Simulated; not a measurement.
# Nb3Mn3Si3, a composed functional: a self-consistent calculation at fixed positions

Program: an electronic-structure code (development build), plane waves with its own PAW datasets. The cell is disordered. It was generated, and needn't be a real material.

## Input

Lengths are in Å, energies in eV and positions fractional. Keys for the starting density, mixing and convergence are left out.

```yaml
crystal:
  lattice:
    - [5.449307, -0.932508, 0.382752]
    - [-0.739029, 4.753963, -0.388178]
    - [0.251125, -0.034724, 5.066475]
  atoms:
    - { symbol: Nb, position: [0.664918, 0.066624, 0.878284] }
    - { symbol: Nb, position: [0.73989, 0.858937, 0.31189] }
    - { symbol: Nb, position: [0.064569, 0.860958, 0.87838] }
    - { symbol: Mn, position: [0.775217, 0.479896, 0.590009] }
    - { symbol: Mn, position: [0.33225, 0.165963, 0.235908] }
    - { symbol: Mn, position: [0.14288, 0.629447, 0.279265] }
    - { symbol: Si, position: [0.357951, 0.25805, 0.667176] }
    - { symbol: Si, position: [0.459119, 0.563419, 0.986044] }
    - { symbol: Si, position: [0.380034, 0.688347, 0.624186] }
kpoints:
  mp_grid: { grid: [4, 4, 4], shift: [0.0, 0.5, 0.0] }
magnetization:
  spin_polarized: false
scf:
  occupations: { method: methfessel_paxton, width: 0.0571 }
  lower_state_search: "off"
hamiltonian:
  pseudopotentials: { kind: paw }
  xc: { exchange: slater, correlation: lda }
basis:
  ecutwfc: 420
```

## Result

- Free energy: -26670.6917 eV per cell, -2963.4102 eV per atom (its zero depends on the PAW datasets)
- Energy extrapolated to zero smearing: -26670.6915 eV per cell
- Valence electrons: 96
- k-points at the start of the run: 32
- Spin: not polarised

Electrons near each atom are the smooth valence density's integral over a sphere (radii in Å: Nb 1.40, Mn 1.40, Si 1.40). The spheres may overlap, only waves up to 11 Å⁻¹ are summed, and the values aren't ionic charges.

| Atom | Electrons |
|---|---|
| Nb 1 | 11.91 |
| Nb 2 | 11.72 |
| Nb 3 | 11.93 |
| Mn 4 | 15.14 |
| Mn 5 | 15.01 |
| Mn 6 | 14.99 |
| Si 7 | 4.68 |
| Si 8 | 4.64 |
| Si 9 | 4.75 |

Long-wave Fourier components of the smooth valence density, as its integral over the cell times exp(-iG·r), in electrons:

| h k l | d, Å | Re | Im |
|---|---|---|---|
| 1 0 0 | 5.224 | 1.07 | 1.69 |
| 0 0 1 | 5.028 | -2.01 | -9.82 |
| 0 1 0 | 4.562 | 3.01 | 8.38 |
| 1 -1 0 | 4.141 | -5.01 | -16.6 |
| 1 0 1 | 3.805 | -19.2 | -8.02 |
| 0 1 -1 | 3.484 | 14.4 | -0.26 |
| 1 0 -1 | 3.464 | 16.9 | -8.49 |
| 1 -1 1 | 3.420 | 4.73 | 0.67 |
| 0 1 1 | 3.282 | 19.8 | -1.83 |
| 1 -1 -1 | 3.012 | -1.98 | 7.25 |
| 1 1 0 | 3.001 | -8.34 | 13.7 |
| 2 -1 0 | 2.655 | -12.1 | -5.13 |
| 2 0 0 | 2.612 | -19.9 | -6.43 |
| 1 1 1 | 2.593 | 15.8 | 26.2 |

This state isn't known to be the ground state.
